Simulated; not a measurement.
# F6TaRb2Sr, PBE with spin-orbit coupling: a self-consistent calculation at fixed positions

Program: an electronic-structure code (development build), plane waves with its own PAW datasets. The cell is a known structure type with other elements put in, at an estimated volume. It was generated, and needn't be a real material.

## Input

Lengths are in Å, energies in eV and positions fractional. Keys for the starting density, mixing and convergence are left out.

```yaml
crystal:
  lattice:
    - [0.0, 6.042223, 0.0]
    - [6.042223, 0.0, 0.0]
    - [3.021112, 3.021112, -4.423132]
  atoms:
    - { symbol: F, position: [0.231, 0.231, 0.538] }
    - { symbol: F, position: [0.769, 0.769, 0.462] }
    - { symbol: Ta, position: [0.0, 0.0, 0.0] }
    - { symbol: Rb, position: [0.75, 0.25, 0.5] }
    - { symbol: Rb, position: [0.25, 0.75, 0.5] }
    - { symbol: F, position: [0.221, 0.221, 0.0] }
    - { symbol: F, position: [0.221, 0.779, 0.0] }
    - { symbol: F, position: [0.779, 0.779, 0.0] }
    - { symbol: F, position: [0.779, 0.221, 0.0] }
    - { symbol: Sr, position: [0.5, 0.5, 0.0] }
kpoints:
  mp_grid: { grid: [4, 4, 4], shift: [0.0, 0.0, 0.5] }
magnetization:
  noncollinear: true
  spin_orbit: true
scf:
  occupations: { method: fermi_dirac }
hamiltonian:
  pseudopotentials: { kind: paw_fr }
  xc: pbe
basis:
  ecutwfc: 420
```

## Result

- Free energy: -24892.0779 eV per cell, -2489.2078 eV per atom (its zero depends on the PAW datasets)
- Energy extrapolated to zero smearing: -24891.9503 eV per cell
- Valence electrons: 83
- k-points at the start of the run: 64 (the crystal's symmetry wasn't imposed)
- Spin: spinor wavefunctions, with every site's spin moment under 0.01 μB

Electrons near each atom are the smooth valence density's integral over a sphere (radii in Å: F 0.96, Ta 1.40, Rb 1.40, Sr 1.40). The spheres may overlap, only waves up to 11 Å⁻¹ are summed, and the values aren't ionic charges.

| Atom | Electrons |
|---|---|
| F 1 | 6.75 |
| F 2 | 6.75 |
| Ta 3 | 12.54 |
| Rb 4 | 7.49 |
| Rb 5 | 7.49 |
| F 6 | 6.81 |
| F 7 | 6.81 |
| F 8 | 6.81 |
| F 9 | 6.81 |
| Sr 10 | 8.23 |

Long-wave Fourier components of the smooth valence density, as its integral over the cell times exp(-iG·r), in electrons:

| h k l | d, Å | Re | Im |
|---|---|---|---|
| 0 1 1 | 4.989 | 8.83 | 0.00 |
| 1 0 1 | 4.989 | 8.83 | 0.00 |
| 0 1 0 | 4.989 | 8.83 | 0.00 |
| 1 0 0 | 4.989 | 8.83 | 0.00 |
| 0 0 1 | 4.423 | 16.7 | 0.00 |
| 1 -1 0 | 4.272 | 17.1 | 0.00 |
| 1 1 1 | 4.272 | 17.1 | 0.00 |
| 1 1 2 | 3.073 | 10.1 | 0.00 |
| 1 -1 1 | 3.073 | 10.1 | 0.00 |
| 1 -1 -1 | 3.073 | 10.1 | 0.00 |
| 1 1 0 | 3.073 | 10.1 | 0.00 |
| 0 2 1 | 3.021 | 10.3 | 0.00 |
| 2 0 1 | 3.021 | 10.3 | 0.00 |
| 0 1 2 | 2.650 | 1.82 | 0.00 |

A later search on this cell and these settings reached a state 32 meV per atom lower, so the state above isn't the ground state.
